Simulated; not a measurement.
# Ba3P3Na3, BLYP: a self-consistent calculation at fixed positions

Program: an electronic-structure code (development build), plane waves with its own PAW datasets. The cell is strained, with displaced atoms. It was generated, and needn't be a real material.

## Input

Lengths are in Å, energies in eV and positions fractional. Keys for the starting density, mixing and convergence are left out.

```yaml
crystal:
  lattice:
    - [3.735994, 6.717824, -0.042124]
    - [-4.004615, 6.872913, -0.119841]
    - [0.045769, -0.05507, 4.655238]
  atoms:
    - { symbol: Ba, position: [0.627636, 0.396224, 0.478102] }
    - { symbol: Ba, position: [0.435444, 0.988091, 0.461058] }
    - { symbol: Ba, position: [0.027331, 0.579789, 0.512196] }
    - { symbol: P, position: [0.37106, 0.328509, 0.051902] }
    - { symbol: P, position: [0.661243, 0.635659, 0.036686] }
    - { symbol: Na, position: [0.274447, 0.751713, 0.986352] }
    - { symbol: Na, position: [0.768914, 0.99473, 0.002651] }
    - { symbol: Na, position: [0.965894, 0.249047, 0.990467] }
    - { symbol: P, position: [0.98456, 0.015236, 0.569926] }
kpoints:
  mp_grid: { grid: [3, 3, 4], shift: [0.0, 0.0, 0.0] }
magnetization:
  spin_polarized: false
scf:
  occupations: { method: fermi_dirac }
  lower_state_search: "off"
hamiltonian:
  pseudopotentials: { kind: paw }
  xc: blyp
basis:
  ecutwfc: 420
```

## Result

- Free energy: -24658.6828 eV per cell, -2739.8536 eV per atom (its zero depends on the PAW datasets)
- Energy extrapolated to zero smearing: -24658.6825 eV per cell
- Valence electrons: 72
- k-points at the start of the run: 19
- Spin: not polarised

Electrons near each atom are the smooth valence density's integral over a sphere (radii in Å: Ba 1.40, P 1.39, Na 1.40). The spheres may overlap, only waves up to 11 Å⁻¹ are summed, and the values aren't ionic charges.

| Atom | Electrons |
|---|---|
| Ba 1 | 7.50 |
| Ba 2 | 7.39 |
| Ba 3 | 7.38 |
| P 4 | 4.44 |
| P 5 | 4.52 |
| Na 6 | 8.39 |
| Na 7 | 8.39 |
| Na 8 | 8.43 |
| P 9 | 4.48 |

Long-wave Fourier components of the smooth valence density, as the integral over the cell of the density times exp(-iG·r), in electrons:

| h k l | d, Å | Re | Im |
|---|---|---|---|
| 0 1 0 | 6.838 | 2.48 | -1.16 |
| 1 1 0 | 6.790 | 7.15 | -1.11 |
| 1 0 0 | 6.610 | 1.86 | 3.97 |
| 0 0 1 | 4.654 | 8.71 | -1.30 |
| 1 2 0 | 3.976 | -3.44 | 3.36 |
| 0 1 -1 | 3.900 | 5.86 | -0.63 |
| 1 1 -1 | 3.881 | 8.18 | -3.85 |
| 1 -1 0 | 3.868 | -7.73 | 6.38 |
| 2 1 0 | 3.841 | -0.87 | -0.55 |
| 1 0 1 | 3.814 | 4.27 | 5.46 |
| 1 1 1 | 3.798 | 8.20 | 1.28 |
| 0 1 1 | 3.797 | 4.14 | 1.50 |
| 1 0 -1 | 3.796 | 3.32 | -3.54 |
| 0 2 0 | 3.419 | 1.34 | 0.82 |

This state isn't known to be the ground state.
